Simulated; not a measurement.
# As4Li12, r2SCAN: a self-consistent calculation at fixed positions

Program: an electronic-structure code (development build), plane waves with its own PAW datasets. The cell is a slab in vacuum. It was generated, and needn't be a real material.

## Input

Lengths are in Å, energies in eV and positions fractional. Keys for the starting density, mixing and convergence are left out.

```yaml
crystal:
  lattice:
    - [4.325484, 0.0, 0.0]
    - [2.211372, 3.73014, 0.0]
    - [0.0, 0.0, 22.477597]
  atoms:
    - { symbol: As, position: [0.34849, 0.353922, 0.247665] }
    - { symbol: As, position: [0.371817, 0.326272, 0.581854] }
    - { symbol: As, position: [0.676328, 0.6712, 0.083934] }
    - { symbol: As, position: [0.688488, 0.68073, 0.416146] }
    - { symbol: Li, position: [0.004816, 0.012162, 0.248958] }
    - { symbol: Li, position: [0.024359, 0.019213, 0.579799] }
    - { symbol: Li, position: [0.00468, 0.006698, 0.085459] }
    - { symbol: Li, position: [0.030734, 0.004211, 0.414058] }
    - { symbol: Li, position: [0.322034, 0.341403, 0.033097] }
    - { symbol: Li, position: [0.351136, 0.348916, 0.363845] }
    - { symbol: Li, position: [0.658525, 0.676661, 0.199529] }
    - { symbol: Li, position: [0.699537, 0.682375, 0.530586] }
    - { symbol: Li, position: [0.356801, 0.322876, 0.133855] }
    - { symbol: Li, position: [0.359171, 0.347685, 0.465797] }
    - { symbol: Li, position: [0.679968, 0.676744, 0.302102] }
    - { symbol: Li, position: [0.6967, 0.689728, 0.631773] }
kpoints:
  mp_grid: { grid: [5, 5, 1], shift: [0.5, 0.0, 0.0] }
magnetization:
  spin_polarized: false
scf:
  occupations: { method: fermi_dirac }
  lower_state_search: "off"
hamiltonian:
  pseudopotentials: { kind: paw }
  xc: r2scan
basis:
  ecutwfc: 500
```

## Result

- Free energy: -21931.7274 eV per cell, -1370.7330 eV per atom (its zero depends on the PAW datasets)
- Energy extrapolated to zero smearing: -21931.7273 eV per cell
- Valence electrons: 96
- k-points at the start of the run: 13
- Spin: not polarised

Electrons near each atom are the smooth valence density's integral over a sphere (radii in Å: As 1.40, Li 1.40). The spheres may overlap, only waves up to 11 Å⁻¹ are summed, and the values aren't ionic charges.

| Atom | Electrons |
|---|---|
| As 1 | 14.25 |
| As 2 | 14.21 |
| As 3 | 14.21 |
| As 4 | 14.25 |
| Li 5 | 2.94 |
| Li 6 | 2.95 |
| Li 7 | 2.95 |
| Li 8 | 2.93 |
| Li 9 | 2.59 |
| Li 10 | 2.79 |
| Li 11 | 2.83 |
| Li 12 | 2.81 |
| Li 13 | 2.83 |
| Li 14 | 2.80 |
| Li 15 | 2.79 |
| Li 16 | 2.60 |

Long-wave Fourier components of the smooth valence density, as its integral over the cell times exp(-iG·r), in electrons:

| h k l | d, Å | Re | Im |
|---|---|---|---|
| 0 0 1 | 22.478 | -20.2 | -35.7 |
| 0 0 2 | 11.239 | 11.1 | -19.3 |
| 0 0 3 | 7.492 | -1.27 | -0.06 |
| 0 0 4 | 5.619 | -8.78 | -14.8 |
| 0 0 5 | 4.495 | 13.3 | -20.7 |
| 1 1 0 | 3.763 | -22.3 | 4.19 |
| 0 0 6 | 3.746 | -49.3 | -1.88 |
| 0 1 0 | 3.730 | -22.5 | 1.21 |
| 1 0 0 | 3.721 | -24.2 | 3.27 |
| 1 1 1 | 3.712 | 2.59 | 0.43 |
| 1 1 -1 | 3.712 | 6.49 | -15.6 |
| 0 1 1 | 3.680 | 8.42 | 15.0 |
| 0 1 -1 | 3.680 | -0.73 | -4.06 |
| 1 0 1 | 3.671 | 9.42 | 11.9 |

This state isn't known to be the ground state.
